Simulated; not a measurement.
# As8Gd4, PBEsol: a self-consistent calculation at fixed positions

Program: an electronic-structure code (development build), plane waves with its own PAW datasets. The cell is a known structure type with other elements put in, at an estimated volume. It was generated, and needn't be a real material.

## Input

Lengths are in Å, energies in eV and positions fractional. Keys for the starting density, mixing and convergence are left out.

```yaml
crystal:
  lattice:
    - [8.09059906, 0.0, 0.0]
    - [0.0, 4.04529953, 0.0]
    - [0.0, 0.0, 8.48958477]
  atoms:
    - { symbol: As, position: [0.0, 0.0, 0.0] }
    - { symbol: As, position: [0.5, 0.0, 0.0] }
    - { symbol: As, position: [0.25, 0.5, 0.0] }
    - { symbol: As, position: [0.75, 0.5, 0.0] }
    - { symbol: As, position: [0.25, 0.0, 0.64] }
    - { symbol: As, position: [0.75, 0.0, 0.64] }
    - { symbol: As, position: [0.0, 0.5, 0.36] }
    - { symbol: As, position: [0.5, 0.5, 0.36] }
    - { symbol: Gd, position: [0.25, 0.0, 0.28], spin: 7.0 }
    - { symbol: Gd, position: [0.75, 0.0, 0.28], spin: 7.0 }
    - { symbol: Gd, position: [0.0, 0.5, 0.72], spin: -7.0 }
    - { symbol: Gd, position: [0.5, 0.5, 0.72], spin: -7.0 }
kpoints:
  mp_grid: { grid: [3, 5, 2], shift: [0.5, 0.0, 0.0] }
magnetization:
  spin_polarized: true
scf:
  occupations: { method: gaussian, width: 0.2834 }
  lower_state_search: "off"
hamiltonian:
  pseudopotentials: { kind: paw }
  xc: pbesol
basis:
  ecutwfc: 420
```

## Result

- Free energy: -75426.4388 eV per cell, -6285.5366 eV per atom (its zero depends on the PAW datasets)
- Energy extrapolated to zero smearing: -75426.2649 eV per cell
- Valence electrons: 192
- k-points at the start of the run: 12
- Spin: collinear
- Total spin moment of the cell: about 0.0 μB

Electrons near each atom are the smooth valence density's integral over a sphere (radii in Å: As 1.40, Gd 1.40). The spheres may overlap, only waves up to 11 Å⁻¹ are summed, and the values aren't ionic charges. The spin moments are the program's own, from other spheres that don't overlap.

| Atom | Electrons | Spin moment, μB |
|---|---|---|
| As 1 | 13.87 | 0.00 |
| As 2 | 13.87 | 0.00 |
| As 3 | 13.87 | 0.00 |
| As 4 | 13.87 | 0.00 |
| As 5 | 14.01 | 0.10 |
| As 6 | 14.01 | 0.10 |
| As 7 | 14.01 | -0.10 |
| As 8 | 14.01 | -0.10 |
| Gd 9 | 15.74 | 6.93 |
| Gd 10 | 15.74 | 6.93 |
| Gd 11 | 15.74 | -6.93 |
| Gd 12 | 15.74 | -6.93 |

Long-wave Fourier components of the smooth valence density, as the integral over the cell of the density times exp(-iG·r), in electrons:

| h k l | d, Å | Re | Im |
|---|---|---|---|
| 0 0 1 | 8.490 | 7.96 | 0.00 |
| 0 0 2 | 4.245 | -10.3 | 0.00 |
| 0 1 1 | 3.652 | 0.00 | -12.6 |
| 0 1 -1 | 3.652 | 0.00 | 12.6 |
| 2 0 1 | 3.652 | 0.00 | 12.5 |
| 2 0 -1 | 3.652 | 0.00 | -12.5 |
| 0 1 2 | 2.928 | 0.00 | -24.0 |
| 0 1 -2 | 2.928 | 0.00 | 24.0 |
| 2 0 2 | 2.928 | 0.00 | 24.0 |
| 2 0 -2 | 2.928 | 0.00 | -24.0 |
| 2 1 0 | 2.861 | -39.6 | 0.00 |
| 2 -1 0 | 2.861 | -39.6 | 0.00 |
| 0 0 3 | 2.830 | 93.3 | 0.00 |
| 2 1 1 | 2.711 | 68.1 | 0.00 |

This state isn't known to be the ground state.
